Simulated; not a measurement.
# F6TlRb3, r2SCAN: a self-consistent calculation at fixed positions

Program: an electronic-structure code (development build), plane waves with its own PAW datasets. The cell is a known structure type with other elements put in, at an estimated volume. It was generated, and needn't be a real material.

## Input

Lengths are in Å, energies in eV and positions fractional. Keys for the starting density, mixing and convergence are left out.

```yaml
crystal:
  lattice:
    - [0.0, 6.700668, 0.0]
    - [6.700668, 0.0, 0.0]
    - [3.350334, 3.350334, -4.756586]
  atoms:
    - { symbol: F, position: [0.0, 0.29, 0.0] }
    - { symbol: F, position: [0.29, 0.0, 0.0] }
    - { symbol: F, position: [0.0, 0.71, 0.0] }
    - { symbol: F, position: [0.71, 0.0, 0.0] }
    - { symbol: Tl, position: [0.0, 0.0, 0.0] }
    - { symbol: F, position: [0.21, 0.21, 0.58] }
    - { symbol: F, position: [0.79, 0.79, 0.42] }
    - { symbol: Rb, position: [0.5, 0.5, 0.0] }
    - { symbol: Rb, position: [0.75, 0.25, 0.5] }
    - { symbol: Rb, position: [0.25, 0.75, 0.5] }
kpoints:
  mp_grid: { grid: [4, 4, 4], shift: [0.0, 0.0, 0.0] }
magnetization:
  spin_polarized: false
scf:
  occupations: { method: fermi_dirac }
  lower_state_search: "off"
hamiltonian:
  pseudopotentials: { kind: paw }
  xc: r2scan
basis:
  ecutwfc: 500
```

## Result

- Free energy: -26156.7067 eV per cell, -2615.6707 eV per atom (its zero depends on the PAW datasets)
- Energy extrapolated to zero smearing: -26156.7067 eV per cell
- Valence electrons: 82
- k-points at the start of the run: 13
- Spin: not polarised

Electrons near each atom are the smooth valence density's integral over a sphere (radii in Å: F 0.96, Tl 1.40, Rb 1.40). The spheres may overlap, only waves up to 11 Å⁻¹ are summed, and the values aren't ionic charges.

| Atom | Electrons |
|---|---|
| F 1 | 6.80 |
| F 2 | 6.80 |
| F 3 | 6.80 |
| F 4 | 6.80 |
| Tl 5 | 12.33 |
| F 6 | 6.77 |
| F 7 | 6.77 |
| Rb 8 | 7.44 |
| Rb 9 | 7.47 |
| Rb 10 | 7.47 |

Long-wave Fourier components of the smooth valence density, as its integral over the cell times exp(-iG·r), in electrons:

| h k l | d, Å | Re | Im |
|---|---|---|---|
| 0 1 0 | 5.478 | 16.9 | 0.00 |
| 0 1 1 | 5.478 | 16.9 | 0.00 |
| 1 0 0 | 5.478 | 16.9 | 0.00 |
| 1 0 1 | 5.478 | 16.9 | 0.00 |
| 0 0 1 | 4.757 | 18.0 | 0.00 |
| 1 1 1 | 4.738 | 9.76 | 0.00 |
| 1 -1 0 | 4.738 | 9.76 | 0.00 |
| 1 1 0 | 3.357 | 5.69 | 0.00 |
| 1 1 2 | 3.357 | 5.69 | 0.00 |
| 1 -1 1 | 3.357 | 5.69 | 0.00 |
| 1 -1 -1 | 3.357 | 5.69 | 0.00 |
| 0 2 1 | 3.350 | 35.3 | 0.00 |
| 2 0 1 | 3.350 | 35.3 | 0.00 |
| 0 1 -1 | 2.866 | 3.39 | 0.00 |

This state isn't known to be the ground state.
